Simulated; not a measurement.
# TbSn2Ag2, PBE: a self-consistent calculation at fixed positions

Program: an electronic-structure code (development build), plane waves with its own PAW datasets. The cell is a known structure type with other elements put in, then strained and with its atoms displaced. It was generated, and needn't be a real material.

## Input

Lengths are in Å, energies in eV and positions fractional. Keys for the starting density, mixing and convergence are left out.

```yaml
crystal:
  lattice:
    - [0.214775, 4.479631, 0.046777]
    - [4.422316, 0.214775, 0.19856]
    - [2.060784, 2.286479, -5.644859]
  atoms:
    - { symbol: Tb, position: [0.98344, 0.96547, 0.014608] }
    - { symbol: Sn, position: [0.367831, 0.344977, 0.236973] }
    - { symbol: Sn, position: [0.573419, 0.591476, 0.822465] }
    - { symbol: Ag, position: [0.777373, 0.177564, 0.500897] }
    - { symbol: Ag, position: [0.264807, 0.692815, 0.516417] }
kpoints:
  mp_grid: { grid: [4, 4, 3], shift: [0.5, 0.0, 0.0] }
magnetization:
  spin_polarized: false
scf:
  occupations: { method: fermi_dirac }
  lower_state_search: "off"
hamiltonian:
  pseudopotentials: { kind: paw }
  xc: pbe
basis:
  ecutwfc: 420
```

## Result

- Free energy: -37168.7738 eV per cell, -7433.7548 eV per atom (its zero depends on the PAW datasets)
- Energy extrapolated to zero smearing: -37168.3364 eV per cell
- Valence electrons: 85
- k-points at the start of the run: 24
- Spin: not polarised

Electrons near each atom are the smooth valence density's integral over a sphere (radii in Å: Tb 1.40, Sn 1.40, Ag 1.40). The spheres may overlap, only waves up to 11 Å⁻¹ are summed, and the values aren't ionic charges.

| Atom | Electrons |
|---|---|
| Tb 1 | 16.83 |
| Sn 2 | 12.62 |
| Sn 3 | 12.55 |
| Ag 4 | 18.14 |
| Ag 5 | 18.16 |

Long-wave Fourier components of the smooth valence density, as its integral over the cell times exp(-iG·r), in electrons:

| h k l | d, Å | Re | Im |
|---|---|---|---|
| 0 0 1 | 5.750 | -11.3 | -0.81 |
| 0 1 0 | 4.231 | 0.80 | 0.73 |
| 1 0 0 | 4.182 | -0.82 | -1.70 |
| 1 0 1 | 4.141 | -1.80 | 0.15 |
| 0 1 1 | 3.989 | -6.24 | 0.51 |
| 1 1 1 | 3.292 | 3.07 | 0.39 |
| 0 1 -1 | 3.023 | 18.6 | 6.59 |
| 1 -1 0 | 2.993 | 6.02 | 11.4 |
| 1 1 0 | 2.956 | 37.3 | 11.3 |
| 1 0 -1 | 2.929 | 14.5 | 4.52 |
| 1 0 2 | 2.887 | 15.7 | -1.67 |
| 0 0 2 | 2.875 | 22.7 | 0.26 |
| 0 1 2 | 2.770 | 18.0 | 0.71 |
| 1 1 2 | 2.767 | 39.8 | 5.45 |

This state isn't known to be the ground state.
